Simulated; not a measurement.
# P8Ir4, a composed functional: a self-consistent calculation at fixed positions

Program: an electronic-structure code (development build), plane waves with its own PAW datasets. The cell is a known structure type with other elements put in, then strained and with its atoms displaced. It was generated, and needn't be a real material.

## Input

Lengths are in Å, energies in eV and positions fractional. Keys for the starting density, mixing and convergence are left out.

```yaml
crystal:
  lattice:
    - [5.25309, -0.083926, -0.111936]
    - [-0.083926, 5.225111, 0.247337]
    - [-0.111936, 0.247337, 5.471639]
  atoms:
    - { symbol: P, position: [0.365713, 0.388347, 0.392578] }
    - { symbol: P, position: [0.1249, 0.640653, 0.876606] }
    - { symbol: P, position: [0.864787, 0.10732, 0.610415] }
    - { symbol: P, position: [0.603109, 0.868163, 0.137394] }
    - { symbol: P, position: [0.588112, 0.595324, 0.619905] }
    - { symbol: P, position: [0.898934, 0.35838, 0.106386] }
    - { symbol: P, position: [0.149936, 0.873263, 0.361682] }
    - { symbol: P, position: [0.38533, 0.118561, 0.876927] }
    - { symbol: Ir, position: [0.995483, 0.004346, 0.970485] }
    - { symbol: Ir, position: [0.504286, 0.979792, 0.536603] }
    - { symbol: Ir, position: [0.502037, 0.479822, 0.007268] }
    - { symbol: Ir, position: [0.034591, 0.460615, 0.493357] }
kpoints:
  mp_grid: { grid: [4, 4, 4], shift: [0.0, 0.0, 0.5] }
magnetization:
  spin_polarized: false
scf:
  occupations: { method: fermi_dirac }
  lower_state_search: "off"
hamiltonian:
  pseudopotentials: { kind: paw }
  xc: { exchange: r2scan, correlation: pbe }
basis:
  ecutwfc: 500
```

## Result

- Free energy: -53857.1733 eV per cell, -4488.0978 eV per atom (its zero depends on the PAW datasets)
- Energy extrapolated to zero smearing: -53857.1052 eV per cell
- Valence electrons: 108
- k-points at the start of the run: 32
- Spin: not polarised

Electrons near each atom are the smooth valence density's integral over a sphere (radii in Å: P 1.39, Ir 1.40). The spheres may overlap, only waves up to 11 Å⁻¹ are summed, and the values aren't ionic charges.

| Atom | Electrons |
|---|---|
| P 1 | 6.68 |
| P 2 | 5.62 |
| P 3 | 6.50 |
| P 4 | 5.37 |
| P 5 | 5.90 |
| P 6 | 5.72 |
| P 7 | 5.50 |
| P 8 | 6.05 |
| Ir 9 | 17.34 |
| Ir 10 | 17.47 |
| Ir 11 | 17.21 |
| Ir 12 | 17.29 |

Long-wave Fourier components of the smooth valence density, as its integral over the cell times exp(-iG·r), in electrons:

| h k l | d, Å | Re | Im |
|---|---|---|---|
| 0 0 1 | 5.450 | -0.01 | 4.49 |
| 1 0 0 | 5.248 | -1.41 | -3.67 |
| 0 1 0 | 5.207 | 0.52 | -3.65 |
| 0 1 1 | 3.950 | 0.31 | 5.45 |
| 1 0 -1 | 3.857 | 1.27 | 3.68 |
| 1 -1 0 | 3.752 | 0.58 | 7.14 |
| 1 0 1 | 3.708 | 0.00 | 2.04 |
| 1 1 0 | 3.643 | 1.13 | -0.25 |
| 0 1 -1 | 3.604 | 0.42 | -5.68 |
| 1 -1 -1 | 3.236 | 34.3 | -7.58 |
| 1 1 1 | 3.081 | 34.2 | 1.90 |
| 1 1 -1 | 2.979 | 34.3 | 1.72 |
| 1 -1 1 | 2.963 | 32.7 | -7.46 |
| 0 0 2 | 2.725 | 35.5 | -0.70 |

This state isn't known to be the ground state.
